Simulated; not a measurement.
# AgO2, r2SCAN: a self-consistent calculation at fixed positions

Program: an electronic-structure code (development build), plane waves with its own PAW datasets. The system is an isolated atom, molecule or cluster in a periodic box.

## Input

Lengths are in Å, energies in eV and positions fractional. Keys for the starting density, mixing and convergence are left out.

```yaml
crystal:
  lattice:
    - [14.123017, 0.0, 0.0]
    - [0.0, 14.123017, 0.0]
    - [0.0, 0.0, 14.123017]
  atoms:
    - { symbol: Ag, position: [0.5, 0.5, 0.5] }
    - { symbol: O, position: [0.5, 0.5, 0.356985578] }
    - { symbol: O, position: [0.5, 0.5, 0.643014422] }
kpoints:
  mp_grid: { grid: [1, 1, 1], shift: [0.0, 0.0, 0.0] }
magnetization:
  spin_polarized: false
scf:
  occupations: { method: cold, width: 0.0895 }
  lower_state_search: "off"
hamiltonian:
  pseudopotentials: { kind: paw }
  xc: r2scan
basis:
  ecutwfc: 500
```

## Result

- Free energy: -8729.6601 eV per cell, -2909.8867 eV per atom (its zero depends on the PAW datasets)
- Energy extrapolated to zero smearing: -8729.6429 eV per cell
- Valence electrons: 31
- k-points at the start of the run: 1
- Spin: not polarised

Electrons near each atom are the smooth valence density's integral over a sphere (radii in Å: Ag 1.40, O 0.95). The spheres may overlap, only waves up to 11 Å⁻¹ are summed, and the values aren't ionic charges.

| Atom | Electrons |
|---|---|
| Ag 1 | 17.97 |
| O 2 | 5.27 |
| O 3 | 5.27 |

Long-wave Fourier components of the smooth valence density, as its integral over the cell times exp(-iG·r), in electrons:

| h k l | d, Å | Re | Im |
|---|---|---|---|
| 0 0 1 | 14.123 | -25.8 | 0.00 |
| 0 1 0 | 14.123 | -30.4 | 0.00 |
| 1 0 0 | 14.123 | -30.4 | 0.00 |
| 0 1 1 | 9.986 | 25.3 | 0.00 |
| 0 1 -1 | 9.986 | 25.3 | 0.00 |
| 1 0 1 | 9.986 | 25.3 | 0.00 |
| 1 0 -1 | 9.986 | 25.3 | 0.00 |
| 1 1 0 | 9.986 | 29.8 | 0.00 |
| 1 -1 0 | 9.986 | 29.8 | 0.00 |
| 1 1 1 | 8.154 | -24.8 | 0.00 |
| 1 1 -1 | 8.154 | -24.8 | 0.00 |
| 1 -1 1 | 8.154 | -24.8 | 0.00 |
| 1 -1 -1 | 8.154 | -24.8 | 0.00 |
| 0 0 2 | 7.061 | 14.5 | 0.00 |

This state isn't known to be the ground state.
